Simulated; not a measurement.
# Gd2Tl6Ge, PBE: a self-consistent calculation at fixed positions

Program: an electronic-structure code (development build), plane waves with its own PAW datasets. The cell is a crystal's, with a point defect. It was generated, and needn't be a real material.

## Input

Lengths are in Å, energies in eV and positions fractional. Keys for the starting density, mixing and convergence are left out.

```yaml
crystal:
  lattice:
    - [4.881277, 0.005865, -4.925839]
    - [0.051661, 4.919175, 0.045796]
    - [4.916105, 0.097457, 4.960667]
  atoms:
    - { symbol: Gd, position: [0.997497, 0.001134, 0.010241] }
    - { symbol: Gd, position: [0.530647, 0.977091, 0.49763] }
    - { symbol: Tl, position: [0.259267, 0.477261, 0.751499] }
    - { symbol: Tl, position: [0.744642, 0.494852, 0.256882] }
    - { symbol: Tl, position: [0.997254, 0.009706, 0.498889] }
    - { symbol: Tl, position: [0.496422, 0.001578, 0.996706] }
    - { symbol: Tl, position: [0.231263, 0.514575, 0.232433] }
    - { symbol: Tl, position: [0.760798, 0.500992, 0.75777] }
    - { symbol: Ge, position: [0.97735, 0.490256, 0.493928] }
kpoints:
  mp_grid: { grid: [3, 4, 3], shift: [0.5, 0.5, 0.0] }
magnetization:
  spin_polarized: false
scf:
  occupations: { method: fermi_dirac }
  lower_state_search: "off"
hamiltonian:
  pseudopotentials: { kind: paw }
  xc: pbe
basis:
  ecutwfc: 420
```

## Result

- Free energy: -91607.8654 eV per cell, -10178.6517 eV per atom (its zero depends on the PAW datasets)
- Energy extrapolated to zero smearing: -91606.9460 eV per cell
- Valence electrons: 128
- k-points at the start of the run: 18
- Spin: not polarised

Electrons near each atom are the smooth valence density's integral over a sphere (radii in Å: Gd 1.40, Tl 1.40, Ge 1.40). The spheres may overlap, only waves up to 11 Å⁻¹ are summed, and the values aren't ionic charges.

| Atom | Electrons |
|---|---|
| Gd 1 | 15.81 |
| Gd 2 | 15.79 |
| Tl 3 | 11.36 |
| Tl 4 | 11.51 |
| Tl 5 | 11.58 |
| Tl 6 | 11.27 |
| Tl 7 | 11.40 |
| Tl 8 | 11.46 |
| Ge 9 | 13.75 |

Long-wave Fourier components of the smooth valence density, as its integral over the cell times exp(-iG·r), in electrons:

| h k l | d, Å | Re | Im |
|---|---|---|---|
| 0 0 1 | 6.982 | -11.4 | -1.53 |
| 1 0 0 | 6.934 | 14.0 | 5.12 |
| 1 0 -1 | 4.942 | -3.79 | -3.56 |
| 0 1 0 | 4.918 | -3.55 | -0.26 |
| 1 0 1 | 4.898 | -3.28 | -7.88 |
| 0 1 1 | 4.074 | 11.9 | -1.23 |
| 1 1 0 | 4.015 | -11.9 | -1.99 |
| 1 -1 0 | 4.008 | -11.0 | 3.73 |
| 0 1 -1 | 3.969 | 8.36 | -0.25 |
| 1 -1 -1 | 3.519 | 17.2 | -5.15 |
| 1 1 1 | 3.507 | 17.6 | 0.77 |
| 0 0 2 | 3.491 | 18.1 | -0.07 |
| 2 0 0 | 3.467 | 16.9 | -0.92 |
| 1 1 -1 | 3.454 | 17.7 | 4.76 |

This state isn't known to be the ground state.
